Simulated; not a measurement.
# S4Li2Fe2, r2SCAN +U: a self-consistent calculation at fixed positions

Program: an electronic-structure code (development build), plane waves with its own PAW datasets. The cell is a known structure type with other elements put in, at an estimated volume. It was generated, and needn't be a real material.

## Input

Lengths are in Å, energies in eV and positions fractional. Keys for the starting density, mixing and convergence are left out.

```yaml
crystal:
  lattice:
    - [1.63352594, 2.8293498, 0.0]
    - [-1.63352594, 2.8293498, 0.0]
    - [0.0, 0.0, 12.6523479]
  atoms:
    - { symbol: S, position: [0.3333, 0.3334, 0.128] }
    - { symbol: S, position: [0.6666, 0.6667, 0.628] }
    - { symbol: S, position: [0.3333, 0.3334, 0.372] }
    - { symbol: S, position: [0.6667, 0.6667, 0.872] }
    - { symbol: Li, position: [0.0, 0.0, 0.0] }
    - { symbol: Li, position: [0.0, 0.0, 0.5] }
    - { symbol: Fe, position: [0.0, 0.0, 0.25], spin: 4.0 }
    - { symbol: Fe, position: [0.0, 0.0, 0.75], spin: -4.0 }
kpoints:
  mp_grid: { grid: [6, 6, 2], shift: [0.0, 0.0, 0.5] }
magnetization:
  spin_polarized: true
scf:
  occupations: { method: fermi_dirac, width: 0.0695 }
hamiltonian:
  pseudopotentials: { kind: paw }
  xc: r2scan
  hubbard:
    projectors: all-electron-ortho-atomic
    sites: [{ species: Fe, l: d, u: 2.52, j: 0.5 }]
basis:
  ecutwfc: 500
```

## Result

- Free energy: -13009.0285 eV per cell, -1626.1286 eV per atom (its zero depends on the PAW datasets)
- Energy extrapolated to zero smearing: -13009.0049 eV per cell
- Valence electrons: 62
- k-points at the start of the run: 36 (the crystal's symmetry wasn't imposed)
- Spin: collinear
- Total spin moment of the cell: about 0.0 μB

Electrons near each atom are the smooth valence density's integral over a sphere (radii in Å: S 1.32, Li 1.40, Fe 1.40). The spheres may overlap, only waves up to 11 Å⁻¹ are summed, and the values aren't ionic charges. The spin moments are the program's own, from other spheres that don't overlap.

| Atom | Electrons | Spin moment, μB |
|---|---|---|
| S 1 | 5.48 | 0.31 |
| S 2 | 5.48 | -0.31 |
| S 3 | 5.48 | 0.31 |
| S 4 | 5.48 | -0.31 |
| Li 5 | 2.99 | 0.00 |
| Li 6 | 2.99 | 0.00 |
| Fe 7 | 15.36 | 3.72 |
| Fe 8 | 15.36 | -3.72 |

Long-wave Fourier components of the smooth valence density, as the integral over the cell of the density times exp(-iG·r), in electrons:

| h k l | d, Å | Re | Im |
|---|---|---|---|
| 0 0 2 | 6.326 | -24.6 | 0.00 |
| 0 0 4 | 3.163 | 15.2 | 0.00 |
| 0 1 0 | 2.829 | 20.6 | 0.00 |
| 1 0 0 | 2.829 | 20.6 | 0.00 |
| 1 1 0 | 2.829 | 20.6 | 0.00 |
| 0 1 1 | 2.761 | -5.74 | 0.00 |
| 0 1 -1 | 2.761 | 5.74 | 0.00 |
| 1 0 1 | 2.761 | -5.74 | 0.00 |
| 1 0 -1 | 2.761 | 5.75 | 0.00 |
| 1 1 1 | 2.761 | 5.74 | 0.00 |
| 1 1 -1 | 2.761 | -5.75 | 0.00 |
| 0 1 2 | 2.583 | -17.0 | 0.00 |
| 0 1 -2 | 2.583 | -17.0 | 0.00 |
| 1 0 2 | 2.583 | -17.0 | 0.00 |

This state isn't known to be the ground state.
